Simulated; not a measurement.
# O8Dy2Cr2, a composed functional: a self-consistent calculation at fixed positions

Program: an electronic-structure code (development build), plane waves with its own PAW datasets. The cell is a slab in vacuum. It was generated, and needn't be a real material.

## Input

Lengths are in Å, energies in eV and positions fractional. Keys for the starting density, mixing and convergence are left out.

```yaml
crystal:
  lattice:
    - [5.772647, 0.0, 0.0]
    - [-2.435021, -5.115883, 0.0]
    - [0.0, 0.0, 21.07524119]
  atoms:
    - { symbol: O, position: [0.129306, 0.92914, 0.47197078] }
    - { symbol: O, position: [0.333849, 0.736563, 0.57709793] }
    - { symbol: O, position: [0.824816, 0.098265, 0.59668315] }
    - { symbol: O, position: [0.505995, 0.394756, 0.44614773] }
    - { symbol: Dy, position: [0.580902, 0.15879, 0.52330321] }
    - { symbol: Dy, position: [0.089007, 0.207189, 0.40682383] }
    - { symbol: O, position: [0.811821, 0.579965, 0.57410657] }
    - { symbol: O, position: [0.98892, 0.393424, 0.47442297] }
    - { symbol: O, position: [0.359088, 0.280288, 0.5915149] }
    - { symbol: O, position: [0.645297, 0.932216, 0.45275175] }
    - { symbol: Cr, position: [0.048371, 0.645798, 0.5260637] }
    - { symbol: Cr, position: [0.575122, 0.67575, 0.40331686] }
kpoints:
  mp_grid: { grid: [4, 4, 1], shift: [0.0, 0.5, 0.0] }
magnetization:
  spin_polarized: false
scf:
  occupations: { method: fermi_dirac }
  lower_state_search: "off"
hamiltonian:
  pseudopotentials: { kind: paw }
  xc: { exchange: b88, correlation: lyp }
efield:
  axis: 3
  dipole_correction: true
basis:
  ecutwfc: 420
```

## Result

- Free energy: -32567.6245 eV per cell, -2713.9687 eV per atom (its zero depends on the PAW datasets)
- Energy extrapolated to zero smearing: -32566.9220 eV per cell
- Valence electrons: 116
- k-points at the start of the run: 8
- Spin: not polarised

Electrons near each atom are the smooth valence density's integral over a sphere (radii in Å: O 0.95, Dy 1.40, Cr 1.40). The spheres may overlap, only waves up to 11 Å⁻¹ are summed, and the values aren't ionic charges.

| Atom | Electrons |
|---|---|
| O 1 | 5.64 |
| O 2 | 5.42 |
| O 3 | 5.25 |
| O 4 | 5.70 |
| Dy 5 | 18.10 |
| Dy 6 | 18.15 |
| O 7 | 5.62 |
| O 8 | 5.82 |
| O 9 | 5.24 |
| O 10 | 5.74 |
| Cr 11 | 15.51 |
| Cr 12 | 14.43 |

Long-wave Fourier components of the smooth valence density, as the integral over the cell of the density times exp(-iG·r), in electrons:

| h k l | d, Å | Re | Im |
|---|---|---|---|
| 0 0 1 | 21.075 | -105 | -7.08 |
| 0 0 2 | 10.538 | 74.6 | 10.6 |
| 0 0 3 | 7.025 | -36.8 | -8.90 |
| 0 0 4 | 5.269 | 3.13 | 3.08 |
| 1 0 0 | 5.212 | -1.04 | 2.97 |
| 0 1 0 | 5.116 | 0.33 | -12.3 |
| 1 0 1 | 5.060 | -1.29 | -4.57 |
| 1 0 -1 | 5.060 | 3.08 | -1.58 |
| 0 1 1 | 4.971 | -2.14 | 11.1 |
| 0 1 -1 | 4.971 | 1.14 | 10.6 |
| 1 -1 0 | 4.835 | -2.02 | 3.87 |
| 1 -1 1 | 4.712 | 16.9 | -16.3 |
| 1 -1 -1 | 4.712 | -5.56 | 14.9 |
| 1 0 2 | 4.672 | 3.14 | 5.91 |

This state isn't known to be the ground state. Spin polarisation was switched off, and a magnetic state may lie much lower.
